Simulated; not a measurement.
# Ag5Pr, r2SCAN: a self-consistent calculation at fixed positions

Program: an electronic-structure code (development build), plane waves with its own PAW datasets. The cell is a known structure type with other elements put in, then strained and with its atoms displaced. It was generated, and needn't be a real material.

## Input

Lengths are in Å, energies in eV and positions fractional. Keys for the starting density, mixing and convergence are left out.

```yaml
crystal:
  lattice:
    - [5.684694, -0.028515, 0.033999]
    - [-2.867042, 5.010489, -0.000453]
    - [0.026225, 0.014738, 4.483683]
  atoms:
    - { symbol: Ag, position: [0.350387, 0.678189, 0.008447] }
    - { symbol: Ag, position: [0.688731, 0.343781, 0.995853] }
    - { symbol: Pr, position: [0.00275, 0.000689, 0.010224] }
    - { symbol: Ag, position: [0.507331, 0.990556, 0.534423] }
    - { symbol: Ag, position: [0.485958, 0.498661, 0.492088] }
    - { symbol: Ag, position: [0.012786, 0.50215, 0.510555] }
kpoints:
  mp_grid: { grid: [4, 4, 4], shift: [0.5, 0.5, 0.0] }
magnetization:
  spin_polarized: false
scf:
  occupations: { method: fermi_dirac }
  lower_state_search: standard
hamiltonian:
  pseudopotentials: { kind: paw }
  xc: r2scan
basis:
  ecutwfc: 500
```

## Result

- Free energy: -44967.4814 eV per cell, -7494.5802 eV per atom (its zero depends on the PAW datasets)
- Energy extrapolated to zero smearing: -44967.2643 eV per cell
- Valence electrons: 108
- k-points at the start of the run: 32
- Spin: not polarised

Electrons near each atom are the smooth valence density's integral over a sphere (radii in Å: Ag 1.40, Pr 1.40). The spheres may overlap, only waves up to 11 Å⁻¹ are summed, and the values aren't ionic charges.

| Atom | Electrons |
|---|---|
| Ag 1 | 18.21 |
| Ag 2 | 18.15 |
| Pr 3 | 10.28 |
| Ag 4 | 18.16 |
| Ag 5 | 18.16 |
| Ag 6 | 18.17 |

Long-wave Fourier components of the smooth valence density, as its integral over the cell times exp(-iG·r), in electrons:

| h k l | d, Å | Re | Im |
|---|---|---|---|
| 0 1 0 | 4.996 | -23.3 | 2.11 |
| 1 -1 0 | 4.962 | -23.8 | 4.87 |
| 1 0 0 | 4.920 | -22.7 | -0.19 |
| 0 0 1 | 4.483 | -6.77 | 2.65 |
| 0 1 1 | 3.348 | 7.58 | 2.45 |
| 1 -1 1 | 3.338 | 6.19 | -7.48 |
| 1 0 1 | 3.336 | 5.49 | 1.74 |
| 0 1 -1 | 3.326 | 6.03 | -2.36 |
| 1 -1 -1 | 3.315 | 4.92 | 2.01 |
| 1 0 -1 | 3.292 | 7.47 | 4.62 |
| 1 -2 0 | 2.886 | 17.6 | 0.82 |
| 1 1 0 | 2.861 | 16.9 | -2.61 |
| 2 -1 0 | 2.842 | 17.0 | -6.50 |
| 0 2 0 | 2.498 | 25.7 | 2.65 |

This state isn't known to be the ground state.
